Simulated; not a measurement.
# Cu2Nb, a composed functional: a self-consistent calculation at fixed positions

Program: an electronic-structure code (development build), plane waves with its own PAW datasets. The cell is a known structure type with other elements put in, then strained and with its atoms displaced. It was generated, and needn't be a real material.

## Input

Lengths are in Å, energies in eV and positions fractional. Keys for the starting density, mixing and convergence are left out.

```yaml
crystal:
  lattice:
    - [4.211217, -0.033593, 0.031487]
    - [-2.134701, 3.818182, -0.070848]
    - [0.018565, -0.037518, 2.598689]
  atoms:
    - { symbol: Cu, position: [0.388478, 0.683168, 0.487841] }
    - { symbol: Cu, position: [0.719251, 0.39394, 0.56715] }
    - { symbol: Nb, position: [0.979743, 0.975143, 0.023555] }
kpoints:
  mp_grid: { grid: [3, 3, 5], shift: [0, 0, 0] }
magnetization:
  spin_polarized: false
scf:
  occupations: { method: fermi_dirac, width: 0.0969 }
hamiltonian:
  pseudopotentials: { kind: paw }
  xc:
    exchange: pbe
    correlation: pbe
    exx: { coeff: 0.323, omega: 0.261 }
basis:
  ecutwfc: 420
```

## Result

The hybrid ran on the mesh above. Its free energy and density were then corrected to a 5×5×7 mesh, by adding the change that a PBE run showed between the two meshes.

- Free energy: -17801.9829 eV per cell, -5933.9943 eV per atom (its zero depends on the PAW datasets)
- Valence electrons: 51
- k-points at the start of the run: 23
- Spin: not polarised

Electrons near each atom are the smooth valence density's integral over a sphere (radii in Å: Cu 1.40, Nb 1.40). The spheres may overlap, only waves up to 11 Å⁻¹ are summed, and the values aren't ionic charges.

| Atom | Electrons |
|---|---|
| Cu 1 | 19.00 |
| Cu 2 | 18.97 |
| Nb 3 | 11.50 |

Long-wave Fourier components of the smooth valence density, as its integral over the cell times exp(-iG·r), in electrons:

| h k l | d, Å | Re | Im |
|---|---|---|---|
| 0 1 0 | 3.800 | -10.7 | 6.09 |
| 1 -1 0 | 3.707 | -3.31 | 0.89 |
| 1 0 0 | 3.659 | -6.97 | 6.43 |
| 0 0 1 | 2.598 | -20.6 | 3.74 |
| 1 -2 0 | 2.186 | 27.5 | 2.59 |
| 0 1 -1 | 2.174 | 13.7 | 0.56 |
| 1 1 0 | 2.156 | 24.1 | -11.9 |
| 1 -1 1 | 2.155 | 17.6 | -4.47 |
| 1 0 -1 | 2.120 | 20.4 | -1.71 |
| 1 0 1 | 2.117 | 9.73 | -3.34 |
| 0 1 1 | 2.116 | 21.2 | -7.57 |
| 2 -1 0 | 2.105 | 25.4 | -9.45 |
| 1 -1 -1 | 2.101 | 6.87 | 0.69 |
| 0 2 0 | 1.900 | -1.38 | 3.54 |

This state isn't known to be the ground state.
